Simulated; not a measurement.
# Ru2La6, PBEsol: a self-consistent calculation at fixed positions

Program: an electronic-structure code (development build), plane waves with its own PAW datasets. The cell is a known structure type with other elements put in, at an estimated volume. It was generated, and needn't be a real material.

## Input

Lengths are in Å, energies in eV and positions fractional. Keys for the starting density, mixing and convergence are left out.

```yaml
crystal:
  lattice:
    - [0.0, 4.71625, 0.0]
    - [4.71625, 0.0, 0.0]
    - [2.358125, 2.358125, -9.729752]
  atoms:
    - { symbol: Ru, position: [0.11755, 0.11755, 0.7649] }
    - { symbol: Ru, position: [0.88245, 0.88245, 0.2351] }
    - { symbol: La, position: [0.5, 0.0, 0.0] }
    - { symbol: La, position: [0.0, 0.5, 0.0] }
    - { symbol: La, position: [0.75, 0.25, 0.5] }
    - { symbol: La, position: [0.25, 0.75, 0.5] }
    - { symbol: La, position: [0.62872, 0.62872, 0.74256] }
    - { symbol: La, position: [0.37128, 0.37128, 0.25744] }
kpoints:
  mp_grid: { grid: [4, 4, 2], shift: [0.5, 0.5, 0.5] }
magnetization:
  spin_polarized: false
scf:
  occupations: { method: fermi_dirac, width: 0.0213 }
  lower_state_search: "off"
hamiltonian:
  pseudopotentials: { kind: paw }
  xc: pbesol
basis:
  ecutwfc: 420
```

## Result

- Free energy: -48598.9497 eV per cell, -6074.8687 eV per atom (its zero depends on the PAW datasets)
- Energy extrapolated to zero smearing: -48598.9421 eV per cell
- Valence electrons: 98
- k-points at the start of the run: 10
- Spin: not polarised

Electrons near each atom are the smooth valence density's integral over a sphere (radii in Å: Ru 1.40, La 1.40). The spheres may overlap, only waves up to 11 Å⁻¹ are summed, and the values aren't ionic charges.

| Atom | Electrons |
|---|---|
| Ru 1 | 14.86 |
| Ru 2 | 14.86 |
| La 3 | 8.39 |
| La 4 | 8.39 |
| La 5 | 8.42 |
| La 6 | 8.42 |
| La 7 | 8.38 |
| La 8 | 8.38 |

Long-wave Fourier components of the smooth valence density, as its integral over the cell times exp(-iG·r), in electrons:

| h k l | d, Å | Re | Im |
|---|---|---|---|
| 0 0 1 | 9.730 | 1.92 | 0.00 |
| 0 0 2 | 4.865 | -11.3 | 0.00 |
| 0 1 0 | 4.584 | 9.50 | 0.00 |
| 0 1 1 | 4.584 | 9.50 | 0.00 |
| 1 0 0 | 4.584 | 9.50 | 0.00 |
| 1 0 1 | 4.584 | 9.50 | 0.00 |
| 0 1 2 | 3.814 | -5.47 | 0.00 |
| 0 1 -1 | 3.814 | -5.47 | 0.00 |
| 1 0 2 | 3.814 | -5.47 | 0.00 |
| 1 0 -1 | 3.814 | -5.47 | 0.00 |
| 1 1 1 | 3.335 | 11.8 | 0.00 |
| 1 -1 0 | 3.335 | 11.8 | 0.00 |
| 0 0 3 | 3.243 | -4.53 | 0.00 |
| 1 1 0 | 3.155 | 1.46 | 0.00 |

This state isn't known to be the ground state.
